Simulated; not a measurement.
# KSi3, HSE06: a self-consistent calculation at fixed positions

Program: an electronic-structure code (development build), plane waves with its own PAW datasets. The cell is a known structure type with other elements put in, then strained and with its atoms displaced. It was generated, and needn't be a real material.

## Input

Lengths are in Å, energies in eV and positions fractional. Keys for the starting density, mixing and convergence are left out.

```yaml
crystal:
  lattice:
    - [4.340845, -0.010148, 0.007396]
    - [-0.010148, 4.301058, -0.007422]
    - [0.007396, -0.007422, 4.278318]
  atoms:
    - { symbol: K, position: [0.022168, 0.964287, 0.024651] }
    - { symbol: Si, position: [0.026335, 0.503125, 0.589442] }
    - { symbol: Si, position: [0.443364, 0.003789, 0.403995] }
    - { symbol: Si, position: [0.51548, 0.450982, 0.996816] }
kpoints:
  mp_grid: { grid: [3, 3, 3], shift: [0, 0, 0] }
magnetization:
  spin_polarized: false
scf:
  occupations: { method: fermi_dirac, width: 0.0116 }
hamiltonian:
  pseudopotentials: { kind: paw }
  xc: hse06
basis:
  ecutwfc: 420
```

## Result

The hybrid ran on the mesh above. Its free energy and density were then corrected to a 4×4×4 mesh, by adding the change that a PBE run showed between the two meshes.

- Free energy: -3443.3319 eV per cell, -860.8330 eV per atom (its zero depends on the PAW datasets)
- Valence electrons: 21
- k-points at the start of the run: 14
- Spin: not polarised

Electrons near each atom are the smooth valence density's integral over a sphere (radii in Å: K 1.40, Si 1.40). The spheres may overlap, only waves up to 11 Å⁻¹ are summed, and the values aren't ionic charges.

| Atom | Electrons |
|---|---|
| K 1 | 8.19 |
| Si 2 | 2.95 |
| Si 3 | 3.00 |
| Si 4 | 3.01 |

Long-wave Fourier components of the smooth valence density, as its integral over the cell times exp(-iG·r), in electrons:

| h k l | d, Å | Re | Im |
|---|---|---|---|
| 1 0 0 | 4.341 | 4.48 | -1.81 |
| 0 1 0 | 4.301 | 4.33 | 0.80 |
| 0 0 1 | 4.278 | 5.05 | -1.04 |
| 1 -1 0 | 3.062 | 3.74 | -2.48 |
| 1 0 1 | 3.052 | 3.63 | 0.20 |
| 1 1 0 | 3.048 | 4.07 | 0.53 |
| 1 0 -1 | 3.042 | 4.06 | -0.45 |
| 0 1 -1 | 3.038 | 3.76 | 2.73 |
| 0 1 1 | 3.028 | 4.04 | -1.13 |
| 1 -1 1 | 2.496 | 4.56 | -2.10 |
| 1 -1 -1 | 2.485 | 5.24 | -0.93 |
| 1 1 -1 | 2.482 | 5.20 | 1.10 |
| 1 1 1 | 2.482 | 5.06 | -0.08 |
| 2 0 0 | 2.170 | 3.62 | -0.91 |

This state isn't known to be the ground state.
